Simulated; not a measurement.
# IrY, r2SCAN with spin-orbit coupling: a self-consistent calculation at fixed positions

Program: an electronic-structure code (development build), plane waves with its own PAW datasets. The cell is a known structure type with other elements put in, at an estimated volume. It was generated, and needn't be a real material.

## Input

Lengths are in Å, energies in eV and positions fractional. Keys for the starting density, mixing and convergence are left out.

```yaml
crystal:
  lattice:
    - [3.457209, 0.0, 0.0]
    - [0.0, 3.457209, 0.0]
    - [0.0, 0.0, 3.457209]
  atoms:
    - { symbol: Ir, position: [0.5, 0.5, 0.5], spin: 1, spin_axis: [0.0, 0.0, 1.0] }
    - { symbol: "Y", position: [0.0, 0.0, 0.0] }
kpoints:
  mp_grid: { grid: [5, 5, 5], shift: [0.5, 0.5, 0.5] }
magnetization:
  noncollinear: true
  spin_orbit: true
scf:
  occupations: { method: gaussian, width: 0.0111 }
hamiltonian:
  pseudopotentials: { kind: paw_fr }
  xc: r2scan
basis:
  ecutwfc: 500
```

## Result

- Free energy: -15780.4479 eV per cell, -7890.2240 eV per atom (its zero depends on the PAW datasets)
- Energy extrapolated to zero smearing: -15780.4479 eV per cell
- Valence electrons: 28
- k-points at the start of the run: 18
- Spin: spinor wavefunctions
- Total spin moment of the cell: about (0.0, 0.0, 0.4) μB

Electrons near each atom are the smooth valence density's integral over a sphere (radii in Å: Ir 1.40, Y 1.40). The spheres may overlap, only waves up to 11 Å⁻¹ are summed, and the values aren't ionic charges. The spin moments are the program's own, under a smooth weight round each atom that overlaps its neighbours', so an atom can show some of a neighbour's spin and they needn't add up to the total.

| Atom | Electrons | Spin moment (x, y, z), μB |
|---|---|---|
| Ir 1 | 15.91 | 0.00, 0.00, 0.50 |
| Y 2 | 8.98 | 0.00, 0.00, -0.07 |

Long-wave Fourier components of the smooth valence density, as its integral over the cell times exp(-iG·r), in electrons:

| h k l | d, Å | Re | Im |
|---|---|---|---|
| 0 0 1 | 3.457 | -5.24 | 0.00 |
| 0 1 0 | 3.457 | -5.25 | 0.00 |
| 1 0 0 | 3.457 | -5.25 | 0.00 |
| 0 1 1 | 2.445 | 11.8 | 0.00 |
| 0 1 -1 | 2.445 | 11.8 | 0.00 |
| 1 0 1 | 2.445 | 11.8 | 0.00 |
| 1 0 -1 | 2.445 | 11.8 | 0.00 |
| 1 1 0 | 2.445 | 11.8 | 0.00 |
| 1 -1 0 | 2.445 | 11.8 | 0.00 |
| 1 1 1 | 1.996 | -2.73 | 0.00 |
| 1 1 -1 | 1.996 | -2.73 | 0.00 |
| 1 -1 1 | 1.996 | -2.73 | 0.00 |
| 1 -1 -1 | 1.996 | -2.73 | 0.00 |
| 0 0 2 | 1.729 | 6.12 | 0.00 |

This state isn't known to be the ground state.
